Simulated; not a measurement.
# ThPb3, a composed functional: a self-consistent calculation at fixed positions

Program: an electronic-structure code (development build), plane waves with its own PAW datasets. The cell is a known structure type with other elements put in, at an estimated volume. It was generated, and needn't be a real material.

## Input

Lengths are in Å, energies in eV and positions fractional. Keys for the starting density, mixing and convergence are left out.

```yaml
crystal:
  lattice:
    - [4.903977, 0.0, 0.0]
    - [0.0, 4.903977, 0.0]
    - [0.0, 0.0, 4.903977]
  atoms:
    - { symbol: Th, position: [0.0, 0.0, 0.0] }
    - { symbol: Pb, position: [0.0, 0.5, 0.5] }
    - { symbol: Pb, position: [0.5, 0.0, 0.5] }
    - { symbol: Pb, position: [0.5, 0.5, 0.0] }
kpoints:
  mp_grid: { grid: [4, 4, 4], shift: [0.5, 0.5, 0.5] }
magnetization:
  spin_polarized: false
scf:
  occupations: { method: fermi_dirac, width: 0.0299 }
  lower_state_search: "off"
hamiltonian:
  pseudopotentials: { kind: paw }
  xc: { exchange: r2scan, correlation: pbesol }
basis:
  ecutwfc: 500
```

## Result

- Free energy: -49067.9042 eV per cell, -12266.9760 eV per atom (its zero depends on the PAW datasets)
- Energy extrapolated to zero smearing: -49067.8968 eV per cell
- Valence electrons: 54
- k-points at the start of the run: 4
- Spin: not polarised

Electrons near each atom are the smooth valence density's integral over a sphere (radii in Å: Th 1.40, Pb 1.40). The spheres may overlap, only waves up to 11 Å⁻¹ are summed, and the values aren't ionic charges.

| Atom | Electrons |
|---|---|
| Th 1 | 8.46 |
| Pb 2 | 12.09 |
| Pb 3 | 12.09 |
| Pb 4 | 12.09 |

Long-wave Fourier components of the smooth valence density, as its integral over the cell times exp(-iG·r), in electrons:

| h k l | d, Å | Re | Im |
|---|---|---|---|
| 0 0 1 | 4.904 | -3.32 | 0.00 |
| 0 1 0 | 4.904 | -3.32 | 0.00 |
| 1 0 0 | 4.904 | -3.32 | 0.00 |
| 0 1 1 | 3.468 | -3.83 | 0.00 |
| 0 1 -1 | 3.468 | -3.83 | 0.00 |
| 1 0 1 | 3.468 | -3.83 | 0.00 |
| 1 0 -1 | 3.468 | -3.83 | 0.00 |
| 1 1 0 | 3.468 | -3.83 | 0.00 |
| 1 -1 0 | 3.468 | -3.83 | 0.00 |
| 1 1 1 | 2.831 | 24.4 | 0.00 |
| 1 1 -1 | 2.831 | 24.4 | 0.00 |
| 1 -1 1 | 2.831 | 24.4 | 0.00 |
| 1 -1 -1 | 2.831 | 24.4 | 0.00 |
| 0 0 2 | 2.452 | 19.8 | 0.00 |

This state isn't known to be the ground state.
